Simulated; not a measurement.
# Ti2Ho2Bi4, PBEsol: a self-consistent calculation at fixed positions

Program: an electronic-structure code (development build), plane waves with its own PAW datasets. The cell is a known structure type with other elements put in, at an estimated volume. It was generated, and needn't be a real material.

## Input

Lengths are in Å, energies in eV and positions fractional. Keys for the starting density, mixing and convergence are left out.

```yaml
crystal:
  lattice:
    - [0.0, 4.47775614, 0.0]
    - [4.47775614, 0.0, 0.0]
    - [2.23887807, 2.23887807, -11.30682249]
  atoms:
    - { symbol: Ti, position: [0.75, 0.25, 0.5] }
    - { symbol: Ti, position: [0.25, 0.75, 0.5] }
    - { symbol: Ho, position: [0.1143, 0.1143, 0.7714] }
    - { symbol: Ho, position: [0.8857, 0.8857, 0.2286] }
    - { symbol: Bi, position: [0.3265, 0.3265, 0.347] }
    - { symbol: Bi, position: [0.6735, 0.6735, 0.653] }
    - { symbol: Bi, position: [0.5, 0.0, 0.0] }
    - { symbol: Bi, position: [0.0, 0.5, 0.0] }
kpoints:
  mp_grid: { grid: [4, 4, 2], shift: [0.5, 0.5, 0.5] }
magnetization:
  spin_polarized: false
scf:
  occupations: { method: fermi_dirac }
  lower_state_search: "off"
hamiltonian:
  pseudopotentials: { kind: paw }
  xc: pbesol
basis:
  ecutwfc: 420
```

## Result

- Free energy: -76331.1099 eV per cell, -9541.3887 eV per atom (its zero depends on the PAW datasets)
- Energy extrapolated to zero smearing: -76330.3151 eV per cell
- Valence electrons: 126
- k-points at the start of the run: 10
- Spin: not polarised

Electrons near each atom are the smooth valence density's integral over a sphere (radii in Å: Ti 1.40, Ho 1.40, Bi 1.40). The spheres may overlap, only waves up to 11 Å⁻¹ are summed, and the values aren't ionic charges.

| Atom | Electrons |
|---|---|
| Ti 1 | 10.77 |
| Ti 2 | 10.77 |
| Ho 3 | 18.86 |
| Ho 4 | 18.86 |
| Bi 5 | 13.08 |
| Bi 6 | 13.08 |
| Bi 7 | 12.90 |
| Bi 8 | 12.90 |

Long-wave Fourier components of the smooth valence density, as its integral over the cell times exp(-iG·r), in electrons:

| h k l | d, Å | Re | Im |
|---|---|---|---|
| 0 0 1 | 11.307 | -5.42 | 0.00 |
| 0 0 2 | 5.653 | 1.64 | 0.00 |
| 0 1 0 | 4.393 | 14.9 | 0.00 |
| 0 1 1 | 4.393 | 14.9 | 0.00 |
| 1 0 0 | 4.393 | 14.9 | 0.00 |
| 1 0 1 | 4.393 | 14.9 | 0.00 |
| 0 1 2 | 3.850 | 2.44 | 0.00 |
| 0 1 -1 | 3.850 | 2.44 | 0.00 |
| 1 0 2 | 3.850 | 2.44 | 0.00 |
| 1 0 -1 | 3.850 | 2.44 | 0.00 |
| 0 0 3 | 3.769 | 9.03 | 0.00 |
| 0 1 3 | 3.182 | -36.6 | 0.00 |
| 0 1 -2 | 3.182 | -36.6 | 0.00 |
| 1 0 3 | 3.182 | -36.6 | 0.00 |

This state isn't known to be the ground state.
